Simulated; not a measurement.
# CoN, B3LYP: a self-consistent calculation at fixed positions

Program: an electronic-structure code (development build), plane waves with its own PAW datasets. The cell is a known structure type with other elements put in, at an estimated volume. It was generated, and needn't be a real material.

## Input

Lengths are in Å, energies in eV and positions fractional. Keys for the starting density, mixing and convergence are left out.

```yaml
crystal:
  lattice:
    - [0.0, 2.030857, 2.030857]
    - [2.030857, 0.0, 2.030857]
    - [2.030857, 2.030857, 0.0]
  atoms:
    - { symbol: Co, position: [0.0, 0.0, 0.0], spin: 3.0 }
    - { symbol: "N", position: [0.5, 0.5, 0.5] }
kpoints:
  mp_grid: { grid: [8, 8, 8], shift: [0, 0, 0] }
magnetization:
  spin_polarized: true
scf:
  occupations: { method: fermi_dirac, width: 0.0124 }
hamiltonian:
  pseudopotentials: { kind: paw }
  xc: b3lyp
basis:
  ecutwfc: 420
```

## Result

- Free energy: -5516.4063 eV per cell, -2758.2031 eV per atom (its zero depends on the PAW datasets)
- Energy extrapolated to zero smearing: -5516.4062 eV per cell
- Valence electrons: 22
- k-points at the start of the run: 29
- Spin: collinear
- Total spin moment of the cell: about 0.0 μB

Electrons near each atom are the smooth valence density's integral over a sphere (radii in Å: Co 1.39, N 1.02). The spheres may overlap, only waves up to 11 Å⁻¹ are summed, and the values aren't ionic charges. The spin moments are the program's own, from other spheres that don't overlap.

| Atom | Electrons | Spin moment, μB |
|---|---|---|
| Co 1 | 17.16 | 0.05 |
| N 2 | 4.96 | -0.08 |

Long-wave Fourier components of the smooth valence density, as its integral over the cell times exp(-iG·r), in electrons:

| h k l | d, Å | Re | Im |
|---|---|---|---|
| 0 0 1 | 2.345 | 8.18 | 0.00 |
| 0 1 0 | 2.345 | 8.18 | 0.00 |
| 1 0 0 | 2.345 | 8.18 | 0.00 |
| 1 1 1 | 2.345 | 8.18 | 0.00 |
| 0 1 1 | 2.031 | 11.8 | 0.00 |
| 1 0 1 | 2.031 | 11.8 | 0.00 |
| 1 1 0 | 2.031 | 11.8 | 0.00 |
| 1 2 1 | 1.436 | 7.62 | 0.00 |
| 2 1 1 | 1.436 | 7.62 | 0.00 |
| 0 1 -1 | 1.436 | 7.62 | 0.00 |
| 1 0 -1 | 1.436 | 7.62 | 0.00 |
| 1 1 2 | 1.436 | 7.62 | 0.00 |
| 1 -1 0 | 1.436 | 7.62 | 0.00 |
| 0 1 2 | 1.225 | 4.75 | 0.00 |

This state isn't known to be the ground state. A hybrid can settle in a wrong state on a partly filled d or f shell, so these values are doubtful.
